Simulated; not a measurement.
# MoB2, PBE0: a self-consistent calculation at fixed positions

Program: an electronic-structure code (development build), plane waves with its own PAW datasets. The cell is a known structure type with other elements put in, then strained and with its atoms displaced. It was generated, and needn't be a real material.

## Input

Lengths are in Å, energies in eV and positions fractional. Keys for the starting density, mixing and convergence are left out.

```yaml
crystal:
  lattice:
    - [1.540146, 2.731484, -0.021874]
    - [-1.614234, 2.774259, 0.006884]
    - [-0.030649, -0.009223, 3.305524]
  atoms:
    - { symbol: Mo, position: [0.008068, 0.98147, 0.013122], spin: 2.0 }
    - { symbol: B, position: [0.333255, 0.315254, 0.502343] }
    - { symbol: B, position: [0.669906, 0.685584, 0.519204] }
kpoints:
  mp_grid: { grid: [7, 6, 5], shift: [0, 0, 0] }
magnetization:
  spin_polarized: true
scf:
  occupations: { method: fermi_dirac }
hamiltonian:
  pseudopotentials: { kind: paw }
  xc: pbe0
basis:
  ecutwfc: 420
```

## Result

- Free energy: -5270.0488 eV per cell, -1756.6829 eV per atom (its zero depends on the PAW datasets)
- Energy extrapolated to zero smearing: -5270.0447 eV per cell
- Valence electrons: 20
- k-points at the start of the run: 106
- Spin: collinear
- Total spin moment of the cell: about 0.8 μB

Electrons near each atom are the smooth valence density's integral over a sphere (radii in Å: Mo 1.40, B 1.15). The spheres may overlap, only waves up to 11 Å⁻¹ are summed, and the values aren't ionic charges. The spin moments are the program's own, from other spheres that don't overlap.

| Atom | Electrons | Spin moment, μB |
|---|---|---|
| Mo 1 | 12.80 | 0.55 |
| B 2 | 3.22 | 0.02 |
| B 3 | 3.23 | 0.02 |

Long-wave Fourier components of the smooth valence density, as the integral over the cell of the density times exp(-iG·r), in electrons:

| h k l | d, Å | Re | Im |
|---|---|---|---|
| 0 0 1 | 3.305 | 5.29 | -0.49 |
| 0 1 0 | 2.768 | 6.05 | 0.84 |
| 1 1 0 | 2.752 | 5.51 | 0.49 |
| 1 0 0 | 2.705 | 5.69 | -0.34 |
| 0 1 1 | 2.136 | 5.24 | 0.13 |
| 1 1 -1 | 2.121 | 5.45 | 0.74 |
| 1 0 -1 | 2.113 | 5.39 | 0.19 |
| 1 1 1 | 2.109 | 5.54 | -0.15 |
| 0 1 -1 | 2.109 | 5.14 | 0.96 |
| 1 0 1 | 2.074 | 5.02 | -0.65 |
| 0 0 2 | 1.653 | 3.09 | -0.50 |
| 1 2 0 | 1.605 | 2.84 | 0.47 |
| 1 -1 0 | 1.577 | 2.64 | -0.42 |
| 2 1 0 | 1.567 | 2.69 | 0.03 |

This state isn't known to be the ground state.
